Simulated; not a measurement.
# H4I6O2K2, r2SCAN: a self-consistent calculation at fixed positions

Program: an electronic-structure code (development build), plane waves with its own PAW datasets. The cell matches entry 2107199 of the Crystallography Open Database, at 1.029 times its volume per atom.

## Input

Lengths are in Å, energies in eV and positions fractional. Keys for the starting density, mixing and convergence are left out.

```yaml
crystal:
  lattice:
    - [4.673263, 0.0, 0.0]
    - [0.0, 10.143071, 0.0]
    - [0.319355, 0.0, 8.728776]
  atoms:
    - { symbol: H, position: [0.3846, 0.7924, 0.3711] }
    - { symbol: H, position: [0.8846, 0.2076, 0.8711] }
    - { symbol: H, position: [0.378, 0.6502, 0.3373] }
    - { symbol: H, position: [0.878, 0.3498, 0.8373] }
    - { symbol: I, position: [0.3887, 0.0316, 0.0] }
    - { symbol: I, position: [0.8887, 0.9684, 0.5] }
    - { symbol: O, position: [0.3961, 0.7334, 0.2915] }
    - { symbol: O, position: [0.8961, 0.2666, 0.7915] }
    - { symbol: I, position: [0.9272, 0.454, 0.4054] }
    - { symbol: I, position: [0.4272, 0.546, 0.9054] }
    - { symbol: K, position: [0.9055, 0.7635, 0.1218] }
    - { symbol: K, position: [0.4055, 0.2365, 0.6218] }
    - { symbol: I, position: [0.1639, 0.2438, 0.2021] }
    - { symbol: I, position: [0.6639, 0.7562, 0.7021] }
kpoints:
  mp_grid: { grid: [4, 2, 2], shift: [0.0, 0.5, 0.0] }
magnetization:
  spin_polarized: false
scf:
  occupations: { method: gaussian, width: 0.0277 }
  lower_state_search: "off"
hamiltonian:
  pseudopotentials: { kind: paw }
  xc: r2scan
basis:
  ecutwfc: 500
```

## Result

- Free energy: -49461.9235 eV per cell, -3532.9945 eV per atom (its zero depends on the PAW datasets)
- Energy extrapolated to zero smearing: -49461.9235 eV per cell
- Valence electrons: 136
- k-points at the start of the run: 6
- Spin: not polarised

Electrons near each atom are the smooth valence density's integral over a sphere (radii in Å: H 0.66, I 1.40, O 0.95, K 1.40). The spheres may overlap, only waves up to 11 Å⁻¹ are summed, and the values aren't ionic charges.

| Atom | Electrons |
|---|---|
| H 1 | 1.19 |
| H 2 | 1.19 |
| H 3 | 1.13 |
| H 4 | 1.13 |
| I 5 | 15.06 |
| I 6 | 15.06 |
| O 7 | 6.09 |
| O 8 | 6.09 |
| I 9 | 15.06 |
| I 10 | 15.06 |
| K 11 | 7.81 |
| K 12 | 7.81 |
| I 13 | 14.97 |
| I 14 | 14.97 |

Long-wave Fourier components of the smooth valence density, as the integral over the cell of the density times exp(-iG·r), in electrons:

| h k l | d, Å | Re | Im |
|---|---|---|---|
| 0 1 0 | 10.143 | 1.55 | 0.00 |
| 0 1 1 | 6.616 | -9.58 | -1.44 |
| 0 1 -1 | 6.616 | 9.58 | -1.44 |
| 0 2 0 | 5.072 | -4.92 | 0.00 |
| 0 2 1 | 4.385 | 4.85 | -20.1 |
| 0 2 -1 | 4.385 | -4.85 | -20.1 |
| 0 0 2 | 4.364 | 4.85 | 4.27 |
| 1 1 0 | 4.242 | -20.9 | -15.2 |
| 1 -1 0 | 4.242 | 20.9 | 15.2 |
| 1 0 1 | 4.182 | -40.5 | -47.0 |
| 1 0 -1 | 4.057 | -6.53 | -1.45 |
| 0 1 2 | 4.009 | 15.9 | -24.5 |
| 0 1 -2 | 4.009 | 15.9 | 24.5 |
| 1 1 1 | 3.866 | -5.67 | 2.61 |

This state isn't known to be the ground state.
